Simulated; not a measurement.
# Ni2Ge2Li2, PBE with spin-orbit coupling: a self-consistent calculation at fixed positions

Program: an electronic-structure code (development build), plane waves with its own PAW datasets. The cell is a known structure type with other elements put in, at an estimated volume. It was generated, and needn't be a real material.

## Input

Lengths are in Å, energies in eV and positions fractional. Keys for the starting density, mixing and convergence are left out.

```yaml
crystal:
  lattice:
    - [4.013033, 0.0, 0.0]
    - [-2.006516, 3.475392, 0.0]
    - [0.0, 0.0, 6.519857]
  atoms:
    - { symbol: Ni, position: [0.3333, 0.6667, 0.059], spin: 2, spin_axis: [0.0, 0.0, 1.0] }
    - { symbol: Ni, position: [0.6666, 0.3333, 0.559], spin: 2, spin_axis: [0.0, 0.0, 1.0] }
    - { symbol: Ge, position: [0.3333, 0.6667, 0.444] }
    - { symbol: Ge, position: [0.6666, 0.3333, 0.944] }
    - { symbol: Li, position: [0.0, 0.0, 0.247] }
    - { symbol: Li, position: [0.0, 0.0, 0.747] }
kpoints:
  mp_grid: { grid: [5, 5, 3], shift: [0.0, 0.0, 0.0] }
magnetization:
  noncollinear: true
  spin_orbit: true
scf:
  occupations: { method: methfessel_paxton, width: 0.0754 }
hamiltonian:
  pseudopotentials: { kind: paw_fr }
  xc: pbe
basis:
  ecutwfc: 420
```

## Result

- Free energy: -20680.9949 eV per cell, -3446.8325 eV per atom (its zero depends on the PAW datasets)
- Energy extrapolated to zero smearing: -20680.9937 eV per cell
- Valence electrons: 70
- k-points at the start of the run: 40
- Spin: spinor wavefunctions, with every site's spin moment under 0.01 μB

Electrons near each atom are the smooth valence density's integral over a sphere (radii in Å: Ni 1.38, Ge 1.40, Li 1.40). The spheres may overlap, only waves up to 11 Å⁻¹ are summed, and the values aren't ionic charges.

| Atom | Electrons |
|---|---|
| Ni 1 | 17.56 |
| Ni 2 | 17.56 |
| Ge 3 | 12.90 |
| Ge 4 | 12.90 |
| Li 5 | 2.87 |
| Li 6 | 2.87 |

Long-wave Fourier components of the smooth valence density, as its integral over the cell times exp(-iG·r), in electrons:

| h k l | d, Å | Re | Im |
|---|---|---|---|
| 0 1 0 | 3.475 | -20.9 | 0.00 |
| 1 0 0 | 3.475 | -20.9 | -0.01 |
| 1 -1 0 | 3.475 | -20.9 | -0.01 |
| 0 0 2 | 3.260 | 32.3 | -6.19 |
| 0 1 1 | 3.067 | 14.5 | 6.32 |
| 0 1 -1 | 3.067 | -14.5 | 6.32 |
| 1 0 1 | 3.067 | -14.4 | -6.33 |
| 1 0 -1 | 3.067 | 14.5 | -6.32 |
| 1 -1 1 | 3.067 | 14.4 | 6.33 |
| 1 -1 -1 | 3.067 | -14.5 | 6.32 |
| 0 1 2 | 2.378 | -18.3 | 2.55 |
| 0 1 -2 | 2.378 | -18.3 | -2.55 |
| 1 0 2 | 2.378 | -18.3 | 2.54 |
| 1 0 -2 | 2.378 | -18.3 | -2.55 |

This state isn't known to be the ground state.
